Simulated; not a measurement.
# CH3, CAM-B3LYP: a self-consistent calculation at fixed positions

Program: an electronic-structure code (development build), plane waves with its own PAW datasets. The system is an isolated atom, molecule or cluster in a periodic box.

## Input

Lengths are in Å, energies in eV and positions fractional. Keys for the starting density, mixing and convergence are left out.

```yaml
crystal:
  lattice:
    - [9.776778, 0.0, 0.0]
    - [0.0, 9.674133, 0.0]
    - [0.0, 0.0, 9.48903]
  atoms:
    - { symbol: C, position: [0.484846685, 0.507856732, 0.499935656], spin: 1.0 }
    - { symbol: H, position: [0.444106398, 0.421486672, 0.435035033] }
    - { symbol: H, position: [0.533024724, 0.578513328, 0.428734676] }
    - { symbol: H, position: [0.555893602, 0.465963385, 0.571265324] }
kpoints:
  mp_grid: { grid: [1, 1, 1], shift: [0, 0, 0] }
magnetization:
  spin_polarized: true
scf:
  occupations: { method: gaussian, width: 0.0171 }
hamiltonian:
  pseudopotentials: { kind: paw }
  xc: cam_b3lyp
basis:
  ecutwfc: 420
```

## Result

- Free energy: -298.0011 eV per cell, -74.5003 eV per atom (its zero depends on the PAW datasets)
- Valence electrons: 7
- k-points at the start of the run: 1
- Spin: collinear
- Total spin moment of the cell: about 1.0 μB

Electrons near each atom are the smooth valence density's integral over a sphere (radii in Å: C 1.06, H 0.66). The spheres may overlap, only waves up to 11 Å⁻¹ are summed, and the values aren't ionic charges. The spin moments are the program's own, from other spheres that don't overlap.

| Atom | Electrons | Spin moment, μB |
|---|---|---|
| C 1 | 4.22 | 0.17 |
| H 2 | 0.84 | 0.00 |
| H 3 | 0.89 | 0.00 |
| H 4 | 0.92 | 0.00 |

Long-wave Fourier components of the smooth valence density, as its integral over the cell times exp(-iG·r), in electrons:

| h k l | d, Å | Re | Im |
|---|---|---|---|
| 1 0 0 | 9.777 | -6.51 | -0.22 |
| 0 1 0 | 9.674 | -6.41 | 0.02 |
| 0 0 1 | 9.489 | -6.39 | -0.34 |
| 1 1 0 | 6.877 | 5.83 | 0.15 |
| 1 -1 0 | 6.877 | 6.11 | 0.23 |
| 1 0 1 | 6.809 | 5.79 | 0.54 |
| 1 0 -1 | 6.809 | 6.11 | -0.11 |
| 0 1 1 | 6.774 | 5.96 | 0.24 |
| 0 1 -1 | 6.774 | 5.78 | -0.28 |
| 1 1 1 | 5.568 | -5.28 | -0.30 |
| 1 1 -1 | 5.568 | -5.41 | -0.01 |
| 1 -1 1 | 5.568 | -5.36 | -0.58 |
| 1 -1 -1 | 5.568 | -5.82 | 0.13 |
| 2 0 0 | 4.888 | 5.25 | 0.33 |

This state isn't known to be the ground state.
